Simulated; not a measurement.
# SnTlAs2S6, r2SCAN: a self-consistent calculation at fixed positions

Program: an electronic-structure code (development build), plane waves with its own PAW datasets. The cell is a crystal's, with a point defect. It was generated, and needn't be a real material.

## Input

Lengths are in Å, energies in eV and positions fractional. Keys for the starting density, mixing and convergence are left out.

```yaml
crystal:
  lattice:
    - [6.71116, -0.001495, -0.011953]
    - [-3.356875, 5.817268, -0.001718]
    - [-0.012819, -0.009529, 7.192659]
  atoms:
    - { symbol: Sn, position: [0.011966, 0.999708, 0.020412] }
    - { symbol: Tl, position: [0.661143, 0.351361, 0.607132] }
    - { symbol: As, position: [0.344344, 0.684386, 0.943343] }
    - { symbol: As, position: [0.663694, 0.341618, 0.077446] }
    - { symbol: S, position: [0.239457, 0.340644, 0.7736] }
    - { symbol: S, position: [0.672352, 0.883845, 0.74566] }
    - { symbol: S, position: [0.127838, 0.773325, 0.76905] }
    - { symbol: S, position: [0.800861, 0.637586, 0.235643] }
    - { symbol: S, position: [0.32256, 0.143921, 0.217461] }
    - { symbol: S, position: [0.87764, 0.214122, 0.222545] }
kpoints:
  mp_grid: { grid: [3, 3, 3], shift: [0.5, 0.0, 0.5] }
magnetization:
  spin_polarized: true
scf:
  occupations: { method: fermi_dirac, width: 0.0756 }
hamiltonian:
  pseudopotentials: { kind: paw }
  xc: r2scan
total_charge: 1
basis:
  ecutwfc: 500
```

## Result

- Free energy: -32666.3511 eV per cell, -3266.6351 eV per atom (its zero depends on the PAW datasets)
- Energy extrapolated to zero smearing: -32666.2825 eV per cell
- Valence electrons: 92
- k-points at the start of the run: 14
- Spin: collinear, with every site's spin moment under 0.01 μB

Electrons near each atom are the smooth valence density's integral over a sphere (radii in Å: Sn 1.40, Tl 1.40, As 1.40, S 1.32). The spheres may overlap, only waves up to 11 Å⁻¹ are summed, and the values aren't ionic charges.

| Atom | Electrons |
|---|---|
| Sn 1 | 12.20 |
| Tl 2 | 11.05 |
| As 3 | 13.94 |
| As 4 | 14.37 |
| S 5 | 5.11 |
| S 6 | 5.05 |
| S 7 | 5.22 |
| S 8 | 5.40 |
| S 9 | 5.39 |
| S 10 | 5.23 |

Long-wave Fourier components of the smooth valence density, as its integral over the cell times exp(-iG·r), in electrons:

| h k l | d, Å | Re | Im |
|---|---|---|---|
| 0 0 1 | 7.193 | 31.8 | 3.92 |
| 0 1 0 | 5.816 | -4.49 | -8.35 |
| 1 -1 0 | 5.814 | -0.95 | -12.0 |
| 1 0 0 | 5.812 | -3.92 | 7.96 |
| 1 0 -1 | 4.530 | -6.52 | -3.11 |
| 0 1 -1 | 4.529 | 15.7 | 8.83 |
| 1 -1 -1 | 4.526 | 12.8 | 8.60 |
| 1 -1 1 | 4.518 | -7.37 | 2.08 |
| 0 1 1 | 4.517 | -6.67 | 3.46 |
| 1 0 1 | 4.511 | 12.7 | -13.3 |
| 0 0 2 | 3.596 | 6.05 | -13.6 |
| 1 -2 0 | 3.358 | 31.1 | 7.46 |
| 1 1 0 | 3.357 | 31.1 | -2.69 |
| 2 -1 0 | 3.356 | 30.2 | -1.26 |

This state isn't known to be the ground state.
